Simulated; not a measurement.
# Ba2Y2Ag2Te6, a composed functional: a self-consistent calculation at fixed positions

Program: an electronic-structure code (development build), plane waves with its own PAW datasets. The cell is strained, with displaced atoms. It was generated, and needn't be a real material.

## Input

Lengths are in Å, energies in eV and positions fractional. Keys for the starting density, mixing and convergence are left out.

```yaml
crystal:
  lattice:
    - [4.338764, -0.09304, -0.015586]
    - [2.32374, -7.217799, -0.012984]
    - [0.039461, -0.007923, -11.480615]
  atoms:
    - { symbol: Ba, position: [0.751588, 0.50201, 0.737914] }
    - { symbol: Ba, position: [0.287015, 0.513376, 0.250313] }
    - { symbol: "Y", position: [0.016817, 0.013833, 0.006134] }
    - { symbol: "Y", position: [0.971421, 0.98229, 0.499404] }
    - { symbol: Ag, position: [0.49553, 0.082421, 0.758052] }
    - { symbol: Ag, position: [0.606703, 0.928671, 0.241195] }
    - { symbol: Te, position: [0.385347, 0.295125, 0.972927] }
    - { symbol: Te, position: [0.61724, 0.722088, 0.475657] }
    - { symbol: Te, position: [0.65001, 0.707585, 0.021475] }
    - { symbol: Te, position: [0.373457, 0.299154, 0.550413] }
    - { symbol: Te, position: [0.04081, 0.826773, 0.733454] }
    - { symbol: Te, position: [0.962972, 0.171736, 0.260807] }
kpoints:
  mp_grid: { grid: [5, 3, 2], shift: [0.5, 0.0, 0.0] }
magnetization:
  spin_polarized: false
scf:
  occupations: { method: fermi_dirac, width: 0.0378 }
  lower_state_search: "off"
hamiltonian:
  pseudopotentials: { kind: paw }
  xc: { exchange: r2scan, correlation: pbesol }
basis:
  ecutwfc: 500
```

## Result

- Free energy: -76949.7639 eV per cell, -6412.4803 eV per atom (its zero depends on the PAW datasets)
- Energy extrapolated to zero smearing: -76949.7639 eV per cell
- Valence electrons: 176
- k-points at the start of the run: 16
- Spin: not polarised

Electrons near each atom are the smooth valence density's integral over a sphere (radii in Å: Ba 1.40, Y 1.40, Ag 1.40, Te 1.40). The spheres may overlap, only waves up to 11 Å⁻¹ are summed, and the values aren't ionic charges.

| Atom | Electrons |
|---|---|
| Ba 1 | 7.41 |
| Ba 2 | 7.36 |
| Y 3 | 8.76 |
| Y 4 | 8.87 |
| Ag 5 | 18.12 |
| Ag 6 | 18.03 |
| Te 7 | 14.27 |
| Te 8 | 14.32 |
| Te 9 | 14.22 |
| Te 10 | 14.27 |
| Te 11 | 14.39 |
| Te 12 | 14.32 |

Long-wave Fourier components of the smooth valence density, as its integral over the cell times exp(-iG·r), in electrons:

| h k l | d, Å | Re | Im |
|---|---|---|---|
| 0 0 1 | 11.480 | -0.84 | 2.53 |
| 0 1 0 | 7.166 | 32.4 | 0.49 |
| 0 1 1 | 6.082 | 2.10 | -5.16 |
| 0 1 -1 | 6.076 | -2.08 | -0.78 |
| 0 0 2 | 5.740 | -7.10 | -5.89 |
| 0 1 2 | 4.483 | -22.5 | 4.12 |
| 0 1 -2 | 4.478 | -25.9 | 2.00 |
| 1 1 0 | 4.200 | -21.6 | 12.8 |
| 1 0 0 | 4.101 | -24.4 | 10.7 |
| 1 1 1 | 3.954 | -22.2 | -2.36 |
| 1 1 -1 | 3.936 | 15.3 | -0.19 |
| 1 0 1 | 3.870 | 9.12 | -3.85 |
| 1 0 -1 | 3.855 | -13.9 | 4.33 |
| 0 0 3 | 3.827 | 5.82 | 4.75 |

This state isn't known to be the ground state.
